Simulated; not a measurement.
# Al4C3, PBE0: a self-consistent calculation at fixed positions

Program: an electronic-structure code (development build), plane waves with its own PAW datasets. The cell is strained, with displaced atoms. It was generated, and needn't be a real material.

## Input

Lengths are in Å, energies in eV and positions fractional. Keys for the starting density, mixing and convergence are left out.

```yaml
crystal:
  lattice:
    - [3.330226, 0.001093, 0.01735]
    - [-1.664166, 2.904665, -0.019825]
    - [-1.6214, 0.935654, 8.325102]
  atoms:
    - { symbol: Al, position: [0.112456, 0.872665, 0.378232] }
    - { symbol: Al, position: [0.842214, 0.125765, 0.62478] }
    - { symbol: C, position: [0.208526, 0.787815, 0.655743] }
    - { symbol: C, position: [0.788477, 0.223438, 0.340754] }
    - { symbol: Al, position: [0.30328, 0.714068, 0.869593] }
    - { symbol: Al, position: [0.702196, 0.31593, 0.128745] }
    - { symbol: C, position: [0.985183, 0.009606, 0.011179] }
kpoints:
  mp_grid: { grid: [4, 4, 1], shift: [0, 0, 0] }
magnetization:
  spin_polarized: false
scf:
  occupations: { method: fermi_dirac }
hamiltonian:
  pseudopotentials: { kind: paw }
  xc: pbe0
basis:
  ecutwfc: 420
```

## Result

The hybrid ran on the mesh above. Its free energy and density were then corrected to a 6×6×2 mesh, by adding the change that a PBE run showed between the two meshes.

- Free energy: -2905.4569 eV per cell, -415.0653 eV per atom (its zero depends on the PAW datasets)
- Valence electrons: 24
- k-points at the start of the run: 10
- Spin: not polarised

Electrons near each atom are the smooth valence density's integral over a sphere (radii in Å: Al 1.40, C 1.06). The spheres may overlap, only waves up to 11 Å⁻¹ are summed, and the values aren't ionic charges.

| Atom | Electrons |
|---|---|
| Al 1 | 2.97 |
| Al 2 | 2.99 |
| C 3 | 4.22 |
| C 4 | 4.21 |
| Al 5 | 2.74 |
| Al 6 | 2.92 |
| C 7 | 3.82 |

Long-wave Fourier components of the smooth valence density, as its integral over the cell times exp(-iG·r), in electrons:

| h k l | d, Å | Re | Im |
|---|---|---|---|
| 0 0 1 | 8.337 | -0.57 | -0.29 |
| 0 0 2 | 4.168 | 0.41 | -0.50 |
| 0 1 0 | 2.888 | 3.75 | -0.17 |
| 1 0 0 | 2.873 | 3.90 | 0.33 |
| 1 -1 -1 | 2.865 | 3.45 | 0.62 |
| 0 1 1 | 2.825 | -2.90 | -0.12 |
| 1 -1 0 | 2.822 | -2.74 | 0.14 |
| 1 0 -1 | 2.813 | -2.92 | 0.44 |
| 0 0 3 | 2.779 | 7.07 | -0.37 |
| 0 1 -1 | 2.642 | 5.08 | -0.17 |
| 1 0 1 | 2.629 | 4.90 | 0.06 |
| 1 -1 -2 | 2.609 | 5.19 | 0.61 |
| 1 -1 1 | 2.515 | 4.94 | 0.30 |
| 0 1 2 | 2.504 | 4.73 | -0.42 |

This state isn't known to be the ground state.
